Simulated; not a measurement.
# NdH, r2SCAN: a self-consistent calculation at fixed positions

Program: an electronic-structure code (development build), plane waves with its own PAW datasets. The cell is a known structure type with other elements put in, then strained and with its atoms displaced. It was generated, and needn't be a real material.

## Input

Lengths are in Å, energies in eV and positions fractional. Keys for the starting density, mixing and convergence are left out.

```yaml
crystal:
  lattice:
    - [-2.7e-05, 2.590293, 2.596293]
    - [2.597602, 0.001702, 2.594564]
    - [2.595952, 2.586915, 0.003352]
  atoms:
    - { symbol: Nd, position: [0.997091, 0.958109, 0.009994] }
    - { symbol: H, position: [0.520544, 0.479857, 0.517644] }
kpoints:
  mp_grid: { grid: [6, 6, 6], shift: [0.0, 0.0, 0.0] }
magnetization:
  spin_polarized: false
scf:
  occupations: { method: fermi_dirac }
  lower_state_search: standard
hamiltonian:
  pseudopotentials: { kind: paw }
  xc: r2scan
basis:
  ecutwfc: 500
```

## Result

- Free energy: -7359.2764 eV per cell, -3679.6382 eV per atom (its zero depends on the PAW datasets)
- Energy extrapolated to zero smearing: -7359.1334 eV per cell
- Valence electrons: 15
- k-points at the start of the run: 112
- Spin: not polarised

Electrons near each atom are the smooth valence density's integral over a sphere (radii in Å: Nd 1.40, H 0.66). The spheres may overlap, only waves up to 11 Å⁻¹ are summed, and the values aren't ionic charges.

| Atom | Electrons |
|---|---|
| Nd 1 | 11.57 |
| H 2 | 0.64 |

Long-wave Fourier components of the smooth valence density, as its integral over the cell times exp(-iG·r), in electrons:

| h k l | d, Å | Re | Im |
|---|---|---|---|
| 1 0 0 | 2.996 | 5.80 | 0.22 |
| 1 1 1 | 2.996 | 5.64 | 1.51 |
| 0 1 0 | 2.993 | 5.57 | 1.61 |
| 0 0 1 | 2.991 | 5.81 | -0.33 |
| 0 1 1 | 2.597 | 5.81 | 1.05 |
| 1 1 0 | 2.594 | 5.70 | 1.44 |
| 1 0 1 | 2.588 | 5.86 | -0.40 |
| 1 2 1 | 1.836 | 2.65 | 1.18 |
| 1 0 -1 | 1.835 | 2.91 | 0.20 |
| 2 1 1 | 1.834 | 2.85 | 0.50 |
| 1 -1 0 | 1.834 | 2.84 | -0.71 |
| 1 1 2 | 1.832 | 2.87 | 0.30 |
| 0 1 -1 | 1.830 | 2.76 | 0.90 |
| 1 -1 -1 | 1.565 | 1.02 | -0.20 |

This state isn't known to be the ground state.
